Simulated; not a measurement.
# Sn4Er4Co4, PBE: a self-consistent calculation at fixed positions

Program: an electronic-structure code (development build), plane waves with its own PAW datasets. The cell is a known structure type with other elements put in, then strained and with its atoms displaced. It was generated, and needn't be a real material.

## Input

Lengths are in Å, energies in eV and positions fractional. Keys for the starting density, mixing and convergence are left out.

```yaml
crystal:
  lattice:
    - [7.17447, -0.022132, -0.037664]
    - [-0.013959, 4.5779, -0.038583]
    - [-0.040909, -0.066445, 7.73451]
  atoms:
    - { symbol: Sn, position: [0.305522, 0.24662, 0.401186] }
    - { symbol: Sn, position: [0.197884, 0.739018, 0.900883] }
    - { symbol: Sn, position: [0.805549, 0.245936, 0.091995] }
    - { symbol: Sn, position: [0.69882, 0.732349, 0.580039] }
    - { symbol: Er, position: [0.996184, 0.269542, 0.701147] }
    - { symbol: Er, position: [0.50599, 0.777812, 0.191324] }
    - { symbol: Er, position: [0.506243, 0.251616, 0.797112] }
    - { symbol: Er, position: [0.988676, 0.752985, 0.303051] }
    - { symbol: Co, position: [0.18899, 0.257353, 0.086141] }
    - { symbol: Co, position: [0.299896, 0.77381, 0.593999] }
    - { symbol: Co, position: [0.693322, 0.247125, 0.409382] }
    - { symbol: Co, position: [0.810077, 0.740978, 0.910953] }
kpoints:
  mp_grid: { grid: [3, 4, 3], shift: [0.5, 0.5, 0.0] }
magnetization:
  spin_polarized: false
scf:
  occupations: { method: fermi_dirac }
  lower_state_search: "off"
hamiltonian:
  pseudopotentials: { kind: paw }
  xc: pbe
basis:
  ecutwfc: 420
```

## Result

- Free energy: -92949.9658 eV per cell, -7745.8305 eV per atom (its zero depends on the PAW datasets)
- Energy extrapolated to zero smearing: -92948.7179 eV per cell
- Valence electrons: 212
- k-points at the start of the run: 18
- Spin: not polarised

Electrons near each atom are the smooth valence density's integral over a sphere (radii in Å: Sn 1.40, Er 1.40, Co 1.39). The spheres may overlap, only waves up to 11 Å⁻¹ are summed, and the values aren't ionic charges.

| Atom | Electrons |
|---|---|
| Sn 1 | 12.41 |
| Sn 2 | 12.46 |
| Sn 3 | 12.47 |
| Sn 4 | 12.44 |
| Er 5 | 20.01 |
| Er 6 | 19.99 |
| Er 7 | 19.98 |
| Er 8 | 20.02 |
| Co 9 | 16.50 |
| Co 10 | 16.50 |
| Co 11 | 16.57 |
| Co 12 | 16.50 |

Long-wave Fourier components of the smooth valence density, as its integral over the cell times exp(-iG·r), in electrons:

| h k l | d, Å | Re | Im |
|---|---|---|---|
| 0 0 1 | 7.733 | 0.47 | 0.39 |
| 1 0 0 | 7.174 | 1.43 | 3.30 |
| 1 0 -1 | 5.287 | 4.30 | -1.36 |
| 1 0 1 | 5.232 | 9.25 | -0.17 |
| 0 1 0 | 4.577 | 0.59 | -0.40 |
| 0 1 -1 | 3.969 | -12.6 | 5.37 |
| 0 1 1 | 3.910 | 10.1 | -5.50 |
| 1 -1 0 | 3.870 | -5.21 | -3.14 |
| 0 0 2 | 3.867 | -13.6 | 0.11 |
| 1 1 0 | 3.848 | -6.03 | -1.24 |
| 2 0 0 | 3.587 | -6.70 | 0.26 |
| 1 1 -1 | 3.473 | -16.0 | -3.45 |
| 1 -1 1 | 3.473 | 15.5 | 1.84 |
| 1 -1 -1 | 3.449 | 10.4 | 8.85 |

This state isn't known to be the ground state.
